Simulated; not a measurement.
# S2O8Co2, PBE +U: a self-consistent calculation at fixed positions

Program: an electronic-structure code (development build), plane waves with its own PAW datasets. The cell is strained, with displaced atoms. It was generated, and needn't be a real material.

## Input

Lengths are in Å, energies in eV and positions fractional. Keys for the starting density, mixing and convergence are left out.

```yaml
crystal:
  lattice:
    - [8.822857, 0.010718, -0.019489]
    - [0.008282, 6.826134, 0.010449]
    - [-0.549426, 0.006707, 4.818463]
  atoms:
    - { symbol: S, position: [0.321173, 0.249549, 0.969594] }
    - { symbol: S, position: [0.676647, 0.75282, 0.014265] }
    - { symbol: O, position: [0.387597, 0.234127, 0.72008] }
    - { symbol: O, position: [0.620135, 0.747536, 0.295175] }
    - { symbol: Co, position: [0.009561, 0.002709, 0.993306] }
    - { symbol: Co, position: [0.002182, 0.497995, 0.03412] }
    - { symbol: O, position: [0.138149, 0.254491, 0.934175] }
    - { symbol: O, position: [0.847908, 0.743241, 0.098997] }
    - { symbol: O, position: [0.381279, 0.084523, 0.115941] }
    - { symbol: O, position: [0.624917, 0.568482, 0.860379] }
    - { symbol: O, position: [0.619415, 0.91474, 0.893508] }
    - { symbol: O, position: [0.383628, 0.415068, 0.134353] }
kpoints:
  mp_grid: { grid: [2, 3, 4], shift: [0.0, 0.5, 0.5] }
magnetization:
  spin_polarized: true
scf:
  occupations: { method: fermi_dirac, width: 0.0198 }
hamiltonian:
  pseudopotentials: { kind: paw }
  xc: pbe
  hubbard:
    projectors: all-electron-ortho-atomic
    sites: [{ species: Co, l: d, u_eff: 5.27 }]
basis:
  ecutwfc: 420
```

## Result

- Free energy: -16577.1542 eV per cell, -1381.4295 eV per atom (its zero depends on the PAW datasets)
- Energy extrapolated to zero smearing: -16577.1491 eV per cell
- Valence electrons: 94
- k-points at the start of the run: 12
- Spin: collinear
- Total spin moment of the cell: about 6.0 μB

Electrons near each atom are the smooth valence density's integral over a sphere (radii in Å: S 1.32, O 0.95, Co 1.39). The spheres may overlap, only waves up to 11 Å⁻¹ are summed, and the values aren't ionic charges. The spin moments are the program's own, from other spheres that don't overlap.

| Atom | Electrons | Spin moment, μB |
|---|---|---|
| S 1 | 10.52 | -0.01 |
| S 2 | 10.58 | -0.01 |
| O 3 | 5.91 | 0.20 |
| O 4 | 5.74 | 0.34 |
| Co 5 | 15.85 | 1.83 |
| Co 6 | 15.85 | 1.91 |
| O 7 | 5.79 | -0.01 |
| O 8 | 5.86 | -0.01 |
| O 9 | 5.93 | 0.24 |
| O 10 | 5.75 | 0.24 |
| O 11 | 6.10 | 0.10 |
| O 12 | 5.83 | 0.22 |

Long-wave Fourier components of the smooth valence density, as the integral over the cell of the density times exp(-iG·r), in electrons:

| h k l | d, Å | Re | Im |
|---|---|---|---|
| 1 0 0 | 8.764 | 8.78 | -0.43 |
| 0 1 0 | 6.826 | -0.13 | -0.93 |
| 1 1 0 | 5.393 | -31.6 | -1.79 |
| 1 -1 0 | 5.378 | 30.5 | -1.24 |
| 0 0 1 | 4.817 | 58.9 | -3.11 |
| 1 0 -1 | 4.444 | 20.3 | 1.65 |
| 2 0 0 | 4.382 | 24.2 | -2.48 |
| 1 0 1 | 4.030 | 23.2 | -4.29 |
| 0 1 1 | 3.942 | 9.69 | 2.09 |
| 0 1 -1 | 3.930 | -7.98 | -5.29 |
| 1 -1 -1 | 3.727 | 14.1 | -2.50 |
| 1 1 -1 | 3.722 | -17.2 | -5.28 |
| 2 1 0 | 3.692 | 14.5 | -2.52 |
| 2 -1 0 | 3.683 | -14.1 | 1.37 |

This state isn't known to be the ground state.
